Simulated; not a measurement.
# SrO, PBE: a self-consistent calculation at fixed positions

Program: an electronic-structure code (development build), plane waves with its own PAW datasets. The cell is a known structure type with other elements put in, then strained and with its atoms displaced. It was generated, and needn't be a real material.

## Input

Lengths are in Å, energies in eV and positions fractional. Keys for the starting density, mixing and convergence are left out.

```yaml
crystal:
  lattice:
    - [-0.016891, 2.773064, 2.718674]
    - [2.739076, -0.031097, 2.73288]
    - [2.71341, 2.761604, -0.005431]
  atoms:
    - { symbol: Sr, position: [0.012393, 0.014254, 0.017096], spin: 0.5 }
    - { symbol: O, position: [0.491669, 0.533948, 0.514247], spin: 0.5 }
kpoints:
  mp_grid: { grid: [6, 6, 6], shift: [0.0, 0.0, 0.5] }
magnetization:
  spin_polarized: true
scf:
  occupations: { method: fermi_dirac, width: 0.0348 }
hamiltonian:
  pseudopotentials: { kind: paw }
  xc: pbe
basis:
  ecutwfc: 420
total_charge: 1.0
```

## Result

- Free energy: -4119.8284 eV per cell, -2059.9142 eV per atom (its zero depends on the PAW datasets)
- Energy extrapolated to zero smearing: -4119.8255 eV per cell
- Valence electrons: 15
- k-points at the start of the run: 108
- Spin: collinear
- Total spin moment of the cell: about 1.0 μB

Electrons near each atom are the smooth valence density's integral over a sphere (radii in Å: Sr 1.40, O 0.95). The spheres may overlap, only waves up to 11 Å⁻¹ are summed, and the values aren't ionic charges. The spin moments are the program's own, from other spheres that don't overlap.

| Atom | Electrons | Spin moment, μB |
|---|---|---|
| Sr 1 | 7.85 | 0.01 |
| O 2 | 5.30 | 0.94 |

Long-wave Fourier components of the smooth valence density, as its integral over the cell times exp(-iG·r), in electrons:

| h k l | d, Å | Re | Im |
|---|---|---|---|
| 0 1 0 | 3.201 | 0.54 | 0.52 |
| 1 0 0 | 3.179 | 0.43 | -0.63 |
| 0 0 1 | 3.161 | 0.41 | -0.13 |
| 1 1 1 | 3.153 | 0.17 | -0.17 |
| 1 0 1 | 2.783 | 8.40 | -0.94 |
| 0 1 1 | 2.734 | 8.03 | -2.05 |
| 1 1 0 | 2.728 | 8.15 | -1.35 |
| 1 -1 0 | 1.966 | 4.80 | 0.74 |
| 0 1 -1 | 1.955 | 4.82 | -0.29 |
| 2 1 1 | 1.941 | 4.83 | -1.30 |
| 1 1 2 | 1.935 | 4.68 | -1.75 |
| 1 2 1 | 1.934 | 4.52 | -2.03 |
| 1 0 -1 | 1.928 | 4.68 | 0.43 |
| 1 -1 1 | 1.683 | -0.71 | -0.49 |

This state isn't known to be the ground state.
